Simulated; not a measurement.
# O2, PBE: a self-consistent calculation at fixed positions

Program: an electronic-structure code (development build), plane waves with its own PAW datasets. The system is an isolated atom, molecule or cluster in a periodic box.

## Input

Lengths are in Å, energies in eV and positions fractional. Keys for the starting density, mixing and convergence are left out.

```yaml
crystal:
  lattice:
    - [10.44166, 0.0, 0.0]
    - [0.0, 10.826029, 0.0]
    - [0.0, 0.0, 10.033747]
  atoms:
    - { symbol: O, position: [0.758642, 0.671484, 0.650728] }
    - { symbol: O, position: [0.80692, 0.71739, 0.536577] }
kpoints:
  mp_grid: { grid: [1, 1, 1], shift: [0.0, 0.0, 0.0] }
magnetization:
  spin_polarized: false
scf:
  occupations: { method: methfessel_paxton, width: 0.0236 }
  lower_state_search: "off"
hamiltonian:
  pseudopotentials: { kind: paw }
  xc: pbe
basis:
  ecutwfc: 420
```

## Result

- Free energy: -1128.3899 eV per cell, -564.1950 eV per atom (its zero depends on the PAW datasets)
- Energy extrapolated to zero smearing: -1128.3866 eV per cell
- Valence electrons: 12
- k-points at the start of the run: 1
- Spin: not polarised

Electrons near each atom are the smooth valence density's integral over a sphere (radii in Å: O 0.95). The spheres may overlap, only waves up to 11 Å⁻¹ are summed, and the values aren't ionic charges.

| Atom | Electrons |
|---|---|
| O 1 | 5.52 |
| O 2 | 5.52 |

Long-wave Fourier components of the smooth valence density, as its integral over the cell times exp(-iG·r), in electrons:

| h k l | d, Å | Re | Im |
|---|---|---|---|
| 0 1 0 | 10.826 | -3.94 | 10.8 |
| 1 0 0 | 10.442 | 2.35 | 11.2 |
| 0 0 1 | 10.034 | -9.03 | 6.03 |
| 1 1 0 | 7.516 | -10.7 | -1.54 |
| 1 -1 0 | 7.516 | 9.59 | -5.95 |
| 0 1 1 | 7.359 | -2.61 | -10.7 |
| 0 1 -1 | 7.359 | 7.95 | -5.83 |
| 1 0 1 | 7.235 | -7.84 | -7.70 |
| 1 0 -1 | 7.235 | 3.66 | -9.09 |
| 1 1 1 | 6.015 | 9.82 | -4.69 |
| 1 1 -1 | 6.015 | 6.44 | 5.78 |
| 1 -1 1 | 6.015 | -4.25 | 9.32 |
| 1 -1 -1 | 6.015 | -10.2 | -0.34 |
| 0 2 0 | 5.413 | -7.84 | -6.58 |

This state isn't known to be the ground state.
